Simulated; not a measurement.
# Cd3Ge11, r2SCAN: a self-consistent calculation at fixed positions

Program: an electronic-structure code (development build), plane waves with its own PAW datasets. The cell is a known structure type with other elements put in, then strained and with its atoms displaced. It was generated, and needn't be a real material.

## Input

Lengths are in Å, energies in eV and positions fractional. Keys for the starting density, mixing and convergence are left out.

```yaml
crystal:
  lattice:
    - [-2.331889, 6.824253, 4.61687]
    - [4.577052, -0.008973, -0.030125]
    - [2.305387, 6.856807, -4.678222]
  atoms:
    - { symbol: Cd, position: [0.988719, 0.016589, 0.002647] }
    - { symbol: Ge, position: [0.50374, 0.518066, 0.488284] }
    - { symbol: Cd, position: [0.300714, 0.012732, 0.290499] }
    - { symbol: Cd, position: [0.709399, 0.006987, 0.695272] }
    - { symbol: Ge, position: [0.416503, 0.274661, 0.840695] }
    - { symbol: Ge, position: [0.151272, 0.287142, 0.585751] }
    - { symbol: Ge, position: [0.590591, 0.730266, 0.151399] }
    - { symbol: Ge, position: [0.841624, 0.699363, 0.420682] }
    - { symbol: Ge, position: [0.686966, 0.3518, 0.986761] }
    - { symbol: Ge, position: [0.015942, 0.345476, 0.307234] }
    - { symbol: Ge, position: [0.307047, 0.652467, 0.013201] }
    - { symbol: Ge, position: [0.996246, 0.635758, 0.699487] }
    - { symbol: Ge, position: [0.684635, 0.183479, 0.307173] }
    - { symbol: Ge, position: [0.307618, 0.800694, 0.689331] }
kpoints:
  mp_grid: { grid: [3, 5, 3], shift: [0.0, 0.5, 0.5] }
magnetization:
  spin_polarized: false
scf:
  occupations: { method: fermi_dirac }
  lower_state_search: "off"
hamiltonian:
  pseudopotentials: { kind: paw }
  xc: r2scan
basis:
  ecutwfc: 500
```

## Result

- Free energy: -72129.8521 eV per cell, -5152.1323 eV per atom (its zero depends on the PAW datasets)
- Energy extrapolated to zero smearing: -72129.7441 eV per cell
- Valence electrons: 214
- k-points at the start of the run: 23
- Spin: not polarised

Electrons near each atom are the smooth valence density's integral over a sphere (radii in Å: Cd 1.40, Ge 1.40). The spheres may overlap, only waves up to 11 Å⁻¹ are summed, and the values aren't ionic charges.

| Atom | Electrons |
|---|---|
| Cd 1 | 18.59 |
| Ge 2 | 12.88 |
| Cd 3 | 18.65 |
| Cd 4 | 18.64 |
| Ge 5 | 12.76 |
| Ge 6 | 12.80 |
| Ge 7 | 12.85 |
| Ge 8 | 12.79 |
| Ge 9 | 12.81 |
| Ge 10 | 12.77 |
| Ge 11 | 12.78 |
| Ge 12 | 12.85 |
| Ge 13 | 12.78 |
| Ge 14 | 12.80 |

Long-wave Fourier components of the smooth valence density, as its integral over the cell times exp(-iG·r), in electrons:

| h k l | d, Å | Re | Im |
|---|---|---|---|
| 0 0 1 | 7.703 | -5.48 | -0.85 |
| 1 0 0 | 7.639 | -5.99 | 1.37 |
| 1 0 1 | 6.840 | 1.53 | 2.51 |
| 1 0 -1 | 4.632 | -11.0 | -2.35 |
| 1 -1 0 | 4.346 | -0.01 | 4.63 |
| 0 1 1 | 4.335 | 3.66 | -3.41 |
| 1 -1 -1 | 4.125 | 7.42 | 2.87 |
| 1 0 2 | 4.106 | 1.89 | 2.06 |
| 0 1 0 | 4.082 | 8.32 | -2.77 |
| 2 0 1 | 4.077 | 1.94 | 1.75 |
| 0 0 2 | 3.852 | -7.74 | -1.69 |
| 2 0 0 | 3.820 | -7.48 | -0.50 |
| 0 1 2 | 3.533 | -1.18 | -1.39 |
| 2 -1 0 | 3.532 | -1.94 | 6.06 |

This state isn't known to be the ground state.
